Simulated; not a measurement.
# GeCu2Se4CdSi, r2SCAN +U: a self-consistent calculation at fixed positions

Program: an electronic-structure code (development build), plane waves with its own PAW datasets. The cell is a crystal's, with a point defect. It was generated, and needn't be a real material.

## Input

Lengths are in Å, energies in eV and positions fractional. Keys for the starting density, mixing and convergence are left out.

```yaml
crystal:
  lattice:
    - [0.071972, 5.630725, 0.057864]
    - [5.67364, 0.071972, 0.179599]
    - [2.700128, 2.795715, -5.608303]
  atoms:
    - { symbol: Ge, position: [0.501789, 0.504342, 0.002774] }
    - { symbol: Cu, position: [0.251991, 0.744447, 0.493179], spin: 1.0 }
    - { symbol: Cu, position: [0.746337, 0.250877, 0.497785], spin: 1.0 }
    - { symbol: Se, position: [0.4022, 0.415189, 0.737975] }
    - { symbol: Se, position: [0.60072, 0.147745, 0.257273] }
    - { symbol: Se, position: [0.868203, 0.850032, 0.74426] }
    - { symbol: Se, position: [0.13499, 0.603652, 0.265316] }
    - { symbol: Cd, position: [0.002739, 0.001405, 0.995208] }
    - { symbol: Si, position: [0.481137, 0.999904, 0.950778] }
kpoints:
  mp_grid: { grid: [4, 4, 3], shift: [0.0, 0.5, 0.0] }
magnetization:
  spin_polarized: true
scf:
  occupations: { method: fermi_dirac }
  lower_state_search: "off"
hamiltonian:
  pseudopotentials: { kind: paw }
  xc: r2scan
  hubbard:
    projectors: all-electron-ortho-atomic
    sites: [{ species: Cu, l: d, u_eff: 6.35 }]
basis:
  ecutwfc: 500
```

## Result

- Free energy: -48381.6931 eV per cell, -5375.7437 eV per atom (its zero depends on the PAW datasets)
- Energy extrapolated to zero smearing: -48381.6430 eV per cell
- Valence electrons: 140
- k-points at the start of the run: 24
- Spin: collinear, with every site's spin moment under 0.01 μB

Electrons near each atom are the smooth valence density's integral over a sphere (radii in Å: Ge 1.40, Cu 1.40, Se 1.40, Cd 1.40, Si 1.40). The spheres may overlap, only waves up to 11 Å⁻¹ are summed, and the values aren't ionic charges.

| Atom | Electrons |
|---|---|
| Ge 1 | 13.27 |
| Cu 2 | 18.68 |
| Cu 3 | 18.64 |
| Se 4 | 15.30 |
| Se 5 | 15.20 |
| Se 6 | 15.28 |
| Se 7 | 15.28 |
| Cd 8 | 18.85 |
| Si 9 | 3.50 |

Long-wave Fourier components of the smooth valence density, as its integral over the cell times exp(-iG·r), in electrons:

| h k l | d, Å | Re | Im |
|---|---|---|---|
| 0 0 1 | 5.718 | -6.09 | 0.19 |
| 0 1 0 | 5.205 | 0.60 | 1.66 |
| 1 0 0 | 5.088 | -1.91 | -0.49 |
| 1 0 1 | 5.013 | -1.20 | 0.47 |
| 0 1 1 | 4.956 | 3.09 | 0.52 |
| 1 1 1 | 4.043 | -6.27 | -2.35 |
| 1 -1 0 | 3.945 | -7.06 | -1.52 |
| 1 1 0 | 3.394 | 55.6 | 45.1 |
| 1 -1 1 | 3.293 | 53.1 | 45.4 |
| 0 1 -1 | 3.256 | 12.4 | -0.09 |
| 1 1 2 | 3.215 | 50.8 | -43.2 |
| 1 -1 -1 | 3.203 | 53.7 | -45.7 |
| 1 0 -1 | 3.184 | 7.40 | 0.11 |
| 1 0 2 | 3.129 | 7.35 | 1.48 |

This state isn't known to be the ground state.
